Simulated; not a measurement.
# Pt4In4As4, r2SCAN: a self-consistent calculation at fixed positions

Program: an electronic-structure code (development build), plane waves with its own PAW datasets. The cell is a known structure type with other elements put in, then strained and with its atoms displaced. It was generated, and needn't be a real material.

## Input

Lengths are in Å, energies in eV and positions fractional. Keys for the starting density, mixing and convergence are left out.

```yaml
crystal:
  lattice:
    - [6.982737, 0.027652, 0.0163]
    - [0.016606, 4.113702, -0.007419]
    - [0.018709, -0.014179, 7.961966]
  atoms:
    - { symbol: Pt, position: [0.270687, 0.238941, 0.378989] }
    - { symbol: Pt, position: [0.229998, 0.807394, 0.889443] }
    - { symbol: Pt, position: [0.750508, 0.283092, 0.106466] }
    - { symbol: Pt, position: [0.740355, 0.707136, 0.617636] }
    - { symbol: In, position: [0.141769, 0.257913, 0.053304] }
    - { symbol: In, position: [0.351806, 0.757763, 0.562685] }
    - { symbol: In, position: [0.685833, 0.254731, 0.425272] }
    - { symbol: In, position: [0.859289, 0.731466, 0.921584] }
    - { symbol: As, position: [0.024739, 0.227519, 0.682712] }
    - { symbol: As, position: [0.452692, 0.800391, 0.178151] }
    - { symbol: As, position: [0.488066, 0.231664, 0.82363] }
    - { symbol: As, position: [0.955296, 0.714422, 0.314721] }
kpoints:
  mp_grid: { grid: [3, 5, 3], shift: [0.0, 0.0, 0.0] }
magnetization:
  spin_polarized: false
scf:
  occupations: { method: fermi_dirac }
  lower_state_search: "off"
hamiltonian:
  pseudopotentials: { kind: paw }
  xc: r2scan
basis:
  ecutwfc: 500
```

## Result

- Free energy: -92052.2212 eV per cell, -7671.0184 eV per atom (its zero depends on the PAW datasets)
- Energy extrapolated to zero smearing: -92052.1379 eV per cell
- Valence electrons: 184
- k-points at the start of the run: 23
- Spin: not polarised

Electrons near each atom are the smooth valence density's integral over a sphere (radii in Å: Pt 1.40, In 1.40, As 1.40). The spheres may overlap, only waves up to 11 Å⁻¹ are summed, and the values aren't ionic charges.

| Atom | Electrons |
|---|---|
| Pt 1 | 17.06 |
| Pt 2 | 17.32 |
| Pt 3 | 17.11 |
| Pt 4 | 17.16 |
| In 5 | 11.80 |
| In 6 | 11.62 |
| In 7 | 11.70 |
| In 8 | 11.75 |
| As 9 | 13.85 |
| As 10 | 13.82 |
| As 11 | 13.85 |
| As 12 | 13.83 |

Long-wave Fourier components of the smooth valence density, as its integral over the cell times exp(-iG·r), in electrons:

| h k l | d, Å | Re | Im |
|---|---|---|---|
| 0 0 1 | 7.962 | 2.68 | 0.81 |
| 1 0 0 | 6.982 | 2.08 | -1.80 |
| 1 0 1 | 5.262 | 6.18 | -1.83 |
| 1 0 -1 | 5.237 | 1.97 | -6.15 |
| 0 1 0 | 4.114 | 1.98 | -1.79 |
| 0 0 2 | 3.981 | 1.83 | 2.94 |
| 0 1 -1 | 3.660 | 11.2 | -4.72 |
| 0 1 1 | 3.649 | -2.76 | 1.84 |
| 1 1 0 | 3.557 | -7.25 | -13.2 |
| 1 -1 0 | 3.532 | -4.25 | -15.2 |
| 2 0 0 | 3.491 | -20.6 | 10.9 |
| 1 0 2 | 3.465 | 22.8 | 2.66 |
| 1 0 -2 | 3.451 | -21.9 | -0.85 |
| 1 1 -1 | 3.248 | 8.60 | -1.22 |

This state isn't known to be the ground state.
